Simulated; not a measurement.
# Ru2O6Cs2, LDA +U: a self-consistent calculation at fixed positions

Program: an electronic-structure code (development build), plane waves with its own PAW datasets. The cell is a known structure type with other elements put in, at an estimated volume. It was generated, and needn't be a real material.

## Input

Lengths are in Å, energies in eV and positions fractional. Keys for the starting density, mixing and convergence are left out.

```yaml
crystal:
  lattice:
    - [0.0, 3.99240468, 3.99240468]
    - [3.99240468, 0.0, 3.99240468]
    - [3.99240468, 3.99240468, 0.0]
  atoms:
    - { symbol: Ru, position: [0.0, 0.0, 0.0], spin: 3.0 }
    - { symbol: Ru, position: [0.5, 0.5, 0.5], spin: -3.0 }
    - { symbol: O, position: [0.75, 0.25, 0.25] }
    - { symbol: O, position: [0.25, 0.75, 0.75] }
    - { symbol: O, position: [0.25, 0.75, 0.25] }
    - { symbol: O, position: [0.75, 0.25, 0.75] }
    - { symbol: O, position: [0.25, 0.25, 0.75] }
    - { symbol: O, position: [0.75, 0.75, 0.25] }
    - { symbol: Cs, position: [0.25, 0.25, 0.25] }
    - { symbol: Cs, position: [0.75, 0.75, 0.75] }
kpoints:
  mp_grid: { grid: [4, 4, 4], shift: [0.0, 0.0, 0.0] }
magnetization:
  spin_polarized: true
scf:
  occupations: { method: fermi_dirac }
hamiltonian:
  pseudopotentials: { kind: paw }
  xc: lda
  hubbard:
    projectors: all-electron-ortho-atomic
    sites: [{ species: Ru, l: d, u_eff: 1.05 }]
basis:
  ecutwfc: 420
```

## Result

- Free energy: -25851.3325 eV per cell, -2585.1333 eV per atom (its zero depends on the PAW datasets)
- Energy extrapolated to zero smearing: -25851.2320 eV per cell
- Valence electrons: 86
- k-points at the start of the run: 8
- Spin: collinear
- Total spin moment of the cell: about 0.0 μB

Electrons near each atom are the smooth valence density's integral over a sphere (radii in Å: Ru 1.40, O 0.95, Cs 1.40). The spheres may overlap, only waves up to 11 Å⁻¹ are summed, and the values aren't ionic charges. The spin moments are the program's own, from other spheres that don't overlap.

| Atom | Electrons | Spin moment, μB |
|---|---|---|
| Ru 1 | 15.57 | 0.68 |
| Ru 2 | 15.57 | -0.68 |
| O 3 | 5.61 | 0.00 |
| O 4 | 5.61 | 0.00 |
| O 5 | 5.61 | 0.00 |
| O 6 | 5.61 | 0.00 |
| O 7 | 5.61 | 0.00 |
| O 8 | 5.61 | 0.00 |
| Cs 9 | 6.82 | 0.00 |
| Cs 10 | 6.82 | 0.00 |

Long-wave Fourier components of the smooth valence density, as its integral over the cell times exp(-iG·r), in electrons:

| h k l | d, Å | Re | Im |
|---|---|---|---|
| 0 1 1 | 3.992 | 23.7 | 0.00 |
| 1 0 1 | 3.992 | 23.7 | 0.00 |
| 1 1 0 | 3.992 | 23.7 | 0.00 |
| 0 1 -1 | 2.823 | 14.5 | 0.00 |
| 1 0 -1 | 2.823 | 14.5 | 0.00 |
| 1 1 2 | 2.823 | 14.5 | 0.00 |
| 1 2 1 | 2.823 | 14.5 | 0.00 |
| 1 -1 0 | 2.823 | 14.5 | 0.00 |
| 2 1 1 | 2.823 | 14.5 | 0.00 |
| 2 2 2 | 2.305 | -9.77 | 0.00 |
| 0 0 2 | 2.305 | -9.77 | 0.00 |
| 0 2 0 | 2.305 | -9.77 | 0.00 |
| 2 0 0 | 2.305 | -9.77 | 0.00 |
| 0 2 2 | 1.996 | 30.3 | 0.00 |

This state isn't known to be the ground state.
